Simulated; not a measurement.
# Zn3Sb2, PBE: a self-consistent calculation at fixed positions

Program: an electronic-structure code (development build), plane waves with its own PAW datasets. The cell is a known structure type with other elements put in, then strained and with its atoms displaced. It was generated, and needn't be a real material.

## Input

Lengths are in Å, energies in eV and positions fractional. Keys for the starting density, mixing and convergence are left out.

```yaml
crystal:
  lattice:
    - [2.372024, 4.001473, -0.05629]
    - [-2.17956, 3.890354, -0.023709]
    - [-0.051484, -0.072986, 6.943258]
  atoms:
    - { symbol: Zn, position: [0.966125, 0.991297, 0.011982] }
    - { symbol: Sb, position: [0.332057, 0.335911, 0.241379] }
    - { symbol: Sb, position: [0.685187, 0.639331, 0.750528] }
    - { symbol: Zn, position: [0.28498, 0.359959, 0.627991] }
    - { symbol: Zn, position: [0.711089, 0.644221, 0.362227] }
kpoints:
  mp_grid: { grid: [5, 5, 3], shift: [0.0, 0.0, 0.5] }
magnetization:
  spin_polarized: false
scf:
  occupations: { method: fermi_dirac }
  lower_state_search: "off"
hamiltonian:
  pseudopotentials: { kind: paw }
  xc: pbe
basis:
  ecutwfc: 420
```

## Result

- Free energy: -22925.3839 eV per cell, -4585.0768 eV per atom (its zero depends on the PAW datasets)
- Energy extrapolated to zero smearing: -22925.3493 eV per cell
- Valence electrons: 66
- k-points at the start of the run: 38
- Spin: not polarised

Electrons near each atom are the smooth valence density's integral over a sphere (radii in Å: Zn 1.40, Sb 1.40). The spheres may overlap, only waves up to 11 Å⁻¹ are summed, and the values aren't ionic charges.

| Atom | Electrons |
|---|---|
| Zn 1 | 10.87 |
| Sb 2 | 13.13 |
| Sb 3 | 13.12 |
| Zn 4 | 11.17 |
| Zn 5 | 11.15 |

Long-wave Fourier components of the smooth valence density, as its integral over the cell times exp(-iG·r), in electrons:

| h k l | d, Å | Re | Im |
|---|---|---|---|
| 0 0 1 | 6.942 | -3.03 | -1.26 |
| 1 0 0 | 4.024 | -4.73 | 2.50 |
| 1 1 0 | 3.942 | -12.7 | 2.29 |
| 0 1 0 | 3.859 | -14.7 | -0.29 |
| 1 0 -1 | 3.516 | 16.0 | 1.36 |
| 0 0 2 | 3.471 | -12.6 | -2.47 |
| 1 1 -1 | 3.458 | 8.80 | 2.51 |
| 1 0 1 | 3.448 | 6.76 | 2.44 |
| 1 1 1 | 3.398 | 22.6 | 2.45 |
| 0 1 1 | 3.375 | 10.7 | -1.54 |
| 0 1 -1 | 3.370 | 21.5 | 2.09 |
| 1 0 -2 | 2.658 | 30.6 | 1.23 |
| 1 1 -2 | 2.631 | 2.49 | 3.69 |
| 1 0 2 | 2.600 | -0.73 | -0.62 |

This state isn't known to be the ground state.
